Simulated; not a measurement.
# Ge3Sm, a composed functional: a self-consistent calculation at fixed positions

Program: an electronic-structure code (development build), plane waves with its own PAW datasets. The cell is a known structure type with other elements put in, then strained and with its atoms displaced. It was generated, and needn't be a real material.

## Input

Lengths are in Å, energies in eV and positions fractional. Keys for the starting density, mixing and convergence are left out.

```yaml
crystal:
  lattice:
    - [4.280511, -0.007647, 0.001668]
    - [-0.007647, 4.277282, -0.005057]
    - [0.001668, -0.005057, 4.271422]
  atoms:
    - { symbol: Ge, position: [0.051999, 0.486033, 0.411859] }
    - { symbol: Ge, position: [0.43494, 0.945296, 0.504338] }
    - { symbol: Ge, position: [0.505008, 0.587064, 0.06441] }
    - { symbol: Sm, position: [0.99474, 0.960261, 0.028048] }
kpoints:
  mp_grid: { grid: [4, 4, 4], shift: [0.0, 0.5, 0.0] }
magnetization:
  spin_polarized: false
scf:
  occupations: { method: fermi_dirac, width: 0.0616 }
  lower_state_search: standard
hamiltonian:
  pseudopotentials: { kind: paw }
  xc: { exchange: r2scan, correlation: pbe }
basis:
  ecutwfc: 500
```

## Result

- Free energy: -21159.2585 eV per cell, -5289.8146 eV per atom (its zero depends on the PAW datasets)
- Energy extrapolated to zero smearing: -21159.2494 eV per cell
- Valence electrons: 58
- k-points at the start of the run: 32
- Spin: not polarised

Electrons near each atom are the smooth valence density's integral over a sphere (radii in Å: Ge 1.40, Sm 1.40). The spheres may overlap, only waves up to 11 Å⁻¹ are summed, and the values aren't ionic charges.

| Atom | Electrons |
|---|---|
| Ge 1 | 13.14 |
| Ge 2 | 13.08 |
| Ge 3 | 13.21 |
| Sm 4 | 14.02 |

Long-wave Fourier components of the smooth valence density, as its integral over the cell times exp(-iG·r), in electrons:

| h k l | d, Å | Re | Im |
|---|---|---|---|
| 1 0 0 | 4.280 | 0.38 | -7.44 |
| 0 1 0 | 4.277 | 0.72 | 11.6 |
| 0 0 1 | 4.271 | 0.64 | -12.2 |
| 1 -1 0 | 3.031 | -1.66 | 6.13 |
| 0 1 -1 | 3.026 | -2.16 | -2.79 |
| 1 0 1 | 3.025 | -0.70 | 4.20 |
| 1 0 -1 | 3.022 | 2.06 | 9.93 |
| 1 1 0 | 3.020 | -0.09 | -7.25 |
| 0 1 1 | 3.019 | 1.57 | 11.4 |
| 1 -1 1 | 2.474 | 32.0 | -0.22 |
| 1 -1 -1 | 2.469 | 25.4 | 0.29 |
| 1 1 -1 | 2.467 | 26.7 | 1.50 |
| 1 1 1 | 2.465 | 26.1 | 1.95 |
| 2 0 0 | 2.140 | 24.6 | 0.72 |

This state isn't known to be the ground state.
